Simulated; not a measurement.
# K2FC2, r2SCAN: a self-consistent calculation at fixed positions

Program: an electronic-structure code (development build), plane waves with its own PAW datasets. The cell is a known structure type with other elements put in, then strained and with its atoms displaced. It was generated, and needn't be a real material.

## Input

Lengths are in Å, energies in eV and positions fractional. Keys for the starting density, mixing and convergence are left out.

```yaml
crystal:
  lattice:
    - [-3.041484, 3.037883, 3.132551]
    - [3.032664, -3.044164, 3.130012]
    - [3.118474, 3.121153, -3.13883]
  atoms:
    - { symbol: K, position: [0.754265, 0.252429, 0.507157] }
    - { symbol: K, position: [0.248861, 0.754958, 0.501552] }
    - { symbol: F, position: [0.497835, 0.501396, 0.998566] }
    - { symbol: C, position: [0.900403, 0.900295, 0.999004] }
    - { symbol: C, position: [0.104177, 0.101581, 0.003323] }
kpoints:
  mp_grid: { grid: [4, 4, 4], shift: [0.5, 0.5, 0.0] }
magnetization:
  spin_polarized: false
scf:
  occupations: { method: fermi_dirac }
  lower_state_search: "off"
hamiltonian:
  pseudopotentials: { kind: paw }
  xc: r2scan
basis:
  ecutwfc: 500
```

## Result

- Free energy: -4395.1563 eV per cell, -879.0313 eV per atom (its zero depends on the PAW datasets)
- Energy extrapolated to zero smearing: -4395.1212 eV per cell
- Valence electrons: 33
- k-points at the start of the run: 32
- Spin: not polarised

Electrons near each atom are the smooth valence density's integral over a sphere (radii in Å: K 1.40, F 0.96, C 1.06). The spheres may overlap, only waves up to 11 Å⁻¹ are summed, and the values aren't ionic charges.

| Atom | Electrons |
|---|---|
| K 1 | 7.79 |
| K 2 | 7.79 |
| F 3 | 6.57 |
| C 4 | 4.05 |
| C 5 | 4.05 |

Long-wave Fourier components of the smooth valence density, as its integral over the cell times exp(-iG·r), in electrons:

| h k l | d, Å | Re | Im |
|---|---|---|---|
| 0 0 1 | 4.407 | -0.10 | 0.37 |
| 0 1 -1 | 4.395 | -1.57 | 0.12 |
| 1 0 -1 | 4.394 | -1.26 | -0.07 |
| 1 0 0 | 4.386 | -1.11 | -0.17 |
| 0 1 0 | 4.382 | -1.19 | 0.03 |
| 1 -1 0 | 4.298 | -0.10 | -0.08 |
| 1 1 -1 | 3.131 | -3.26 | 0.02 |
| 1 -1 1 | 3.079 | 20.6 | -0.04 |
| 1 -1 -1 | 3.075 | 20.6 | 0.49 |
| 1 1 -2 | 2.557 | 14.8 | 0.11 |
| 1 1 0 | 2.548 | 14.7 | -0.28 |
| 0 1 -2 | 2.545 | -1.56 | 0.17 |
| 1 0 -2 | 2.543 | -2.10 | 0.02 |
| 1 0 1 | 2.539 | -2.32 | -0.16 |

This state isn't known to be the ground state.
